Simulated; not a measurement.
# CoN6C6H3, PBE: a self-consistent calculation at fixed positions

Program: an electronic-structure code (development build), plane waves with its own PAW datasets. The cell is strained, with displaced atoms. It was generated, and needn't be a real material.

## Input

Lengths are in Å, energies in eV and positions fractional. Keys for the starting density, mixing and convergence are left out.

```yaml
crystal:
  lattice:
    - [6.184201, -0.006303, 0.002933]
    - [-3.097559, 5.468533, 0.037563]
    - [0.002616, 0.040196, 5.719732]
  atoms:
    - { symbol: Co, position: [0.003444, 0.000862, 0.004506] }
    - { symbol: "N", position: [0.375069, 0.999906, 0.323809] }
    - { symbol: "N", position: [0.999748, 0.387836, 0.320441] }
    - { symbol: "N", position: [0.635743, 0.626383, 0.323775] }
    - { symbol: "N", position: [0.989702, 0.62435, 0.687866] }
    - { symbol: "N", position: [0.626946, 0.000857, 0.67389] }
    - { symbol: "N", position: [0.375641, 0.378088, 0.673136] }
    - { symbol: C, position: [0.232191, 0.986521, 0.19753] }
    - { symbol: C, position: [0.00146, 0.233725, 0.192081] }
    - { symbol: C, position: [0.763851, 0.764978, 0.196145] }
    - { symbol: C, position: [0.999208, 0.76326, 0.808138] }
    - { symbol: C, position: [0.75165, 0.992029, 0.809817] }
    - { symbol: C, position: [0.246045, 0.245125, 0.803798] }
    - { symbol: H, position: [0.505475, 0.006867, 0.502167] }
    - { symbol: H, position: [0.004785, 0.503253, 0.501998] }
    - { symbol: H, position: [0.500748, 0.50299, 0.501318] }
kpoints:
  mp_grid: { grid: [4, 4, 3], shift: [0.5, 0.5, 0.0] }
magnetization:
  spin_polarized: false
scf:
  occupations: { method: fermi_dirac }
  lower_state_search: "off"
hamiltonian:
  pseudopotentials: { kind: paw }
  xc: pbe
basis:
  ecutwfc: 420
```

## Result

- Free energy: -8977.2884 eV per cell, -561.0805 eV per atom (its zero depends on the PAW datasets)
- Energy extrapolated to zero smearing: -8977.2884 eV per cell
- Valence electrons: 74
- k-points at the start of the run: 24
- Spin: not polarised

Electrons near each atom are the smooth valence density's integral over a sphere (radii in Å: Co 1.39, N 1.02, C 1.06, H 0.66). The spheres may overlap, only waves up to 11 Å⁻¹ are summed, and the values aren't ionic charges.

| Atom | Electrons |
|---|---|
| Co 1 | 18.64 |
| N 2 | 5.53 |
| N 3 | 5.25 |
| N 4 | 5.55 |
| N 5 | 5.54 |
| N 6 | 5.53 |
| N 7 | 5.56 |
| C 8 | 4.88 |
| C 9 | 4.41 |
| C 10 | 4.90 |
| C 11 | 4.92 |
| C 12 | 4.81 |
| C 13 | 4.85 |
| H 14 | 0.73 |
| H 15 | 0.67 |
| H 16 | 0.72 |

Long-wave Fourier components of the smooth valence density, as the integral over the cell of the density times exp(-iG·r), in electrons:

| h k l | d, Å | Re | Im |
|---|---|---|---|
| 0 0 1 | 5.719 | 8.25 | -0.45 |
| 0 1 0 | 5.465 | 18.2 | 0.68 |
| 1 -1 0 | 5.387 | 18.3 | -0.91 |
| 1 0 0 | 5.378 | 18.4 | 0.22 |
| 0 1 1 | 3.979 | 18.6 | -0.49 |
| 1 -1 -1 | 3.933 | 18.3 | 0.01 |
| 1 0 1 | 3.933 | 18.6 | -1.20 |
| 0 1 -1 | 3.924 | 18.0 | 0.73 |
| 1 -1 1 | 3.909 | 17.8 | -0.16 |
| 1 0 -1 | 3.903 | 18.8 | 0.41 |
| 1 -2 0 | 3.142 | -1.51 | 0.02 |
| 1 1 0 | 3.136 | -1.90 | 0.17 |
| 2 -1 0 | 3.092 | -0.96 | -0.94 |
| 0 0 2 | 2.860 | -8.03 | -0.47 |

This state isn't known to be the ground state. Spin polarisation was switched off, and a magnetic state may lie much lower.
